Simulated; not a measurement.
# BaMg4B3, PBE: a self-consistent calculation at fixed positions

Program: an electronic-structure code (development build), plane waves with its own PAW datasets. The cell is a known structure type with other elements put in, at an estimated volume. It was generated, and needn't be a real material.

## Input

Lengths are in Å, energies in eV and positions fractional. Keys for the starting density, mixing and convergence are left out.

```yaml
crystal:
  lattice:
    - [4.340681, 0.0, 0.0]
    - [0.0, 4.340681, 0.0]
    - [0.0, 0.0, 8.109068]
  atoms:
    - { symbol: Ba, position: [0.0, 0.0, 0.0] }
    - { symbol: Mg, position: [0.0, 0.5, 0.3176] }
    - { symbol: Mg, position: [0.5, 0.0, 0.3176] }
    - { symbol: Mg, position: [0.0, 0.5, 0.6824] }
    - { symbol: Mg, position: [0.5, 0.0, 0.6824] }
    - { symbol: B, position: [0.0, 0.0, 0.5] }
    - { symbol: B, position: [0.5, 0.5, 0.1427] }
    - { symbol: B, position: [0.5, 0.5, 0.8573] }
kpoints:
  mp_grid: { grid: [4, 4, 3], shift: [0.0, 0.0, 0.5] }
magnetization:
  spin_polarized: false
scf:
  occupations: { method: fermi_dirac }
  lower_state_search: "off"
hamiltonian:
  pseudopotentials: { kind: paw }
  xc: pbe
basis:
  ecutwfc: 420
```

## Result

- Free energy: -14109.1016 eV per cell, -1763.6377 eV per atom (its zero depends on the PAW datasets)
- Energy extrapolated to zero smearing: -14109.0293 eV per cell
- Valence electrons: 59
- k-points at the start of the run: 12
- Spin: not polarised

Electrons near each atom are the smooth valence density's integral over a sphere (radii in Å: Ba 1.40, Mg 1.40, B 1.15). The spheres may overlap, only waves up to 11 Å⁻¹ are summed, and the values aren't ionic charges.

| Atom | Electrons |
|---|---|
| Ba 1 | 7.45 |
| Mg 2 | 8.98 |
| Mg 3 | 8.98 |
| Mg 4 | 8.98 |
| Mg 5 | 8.98 |
| B 6 | 2.39 |
| B 7 | 2.33 |
| B 8 | 2.33 |

Long-wave Fourier components of the smooth valence density, as its integral over the cell times exp(-iG·r), in electrons:

| h k l | d, Å | Re | Im |
|---|---|---|---|
| 0 0 1 | 8.109 | -6.31 | 0.00 |
| 0 1 0 | 4.341 | 3.59 | 0.00 |
| 1 0 0 | 4.341 | 3.59 | 0.00 |
| 0 0 2 | 4.054 | -14.7 | 0.00 |
| 0 1 1 | 3.827 | 0.64 | 0.00 |
| 0 1 -1 | 3.827 | 0.64 | 0.00 |
| 1 0 1 | 3.827 | 0.64 | 0.00 |
| 1 0 -1 | 3.827 | 0.64 | 0.00 |
| 1 1 0 | 3.069 | -20.9 | 0.00 |
| 1 -1 0 | 3.069 | -20.9 | 0.00 |
| 0 1 2 | 2.963 | 5.37 | 0.00 |
| 0 1 -2 | 2.963 | 5.37 | 0.00 |
| 1 0 2 | 2.963 | 5.37 | 0.00 |
| 1 0 -2 | 2.963 | 5.37 | 0.00 |

This state isn't known to be the ground state.
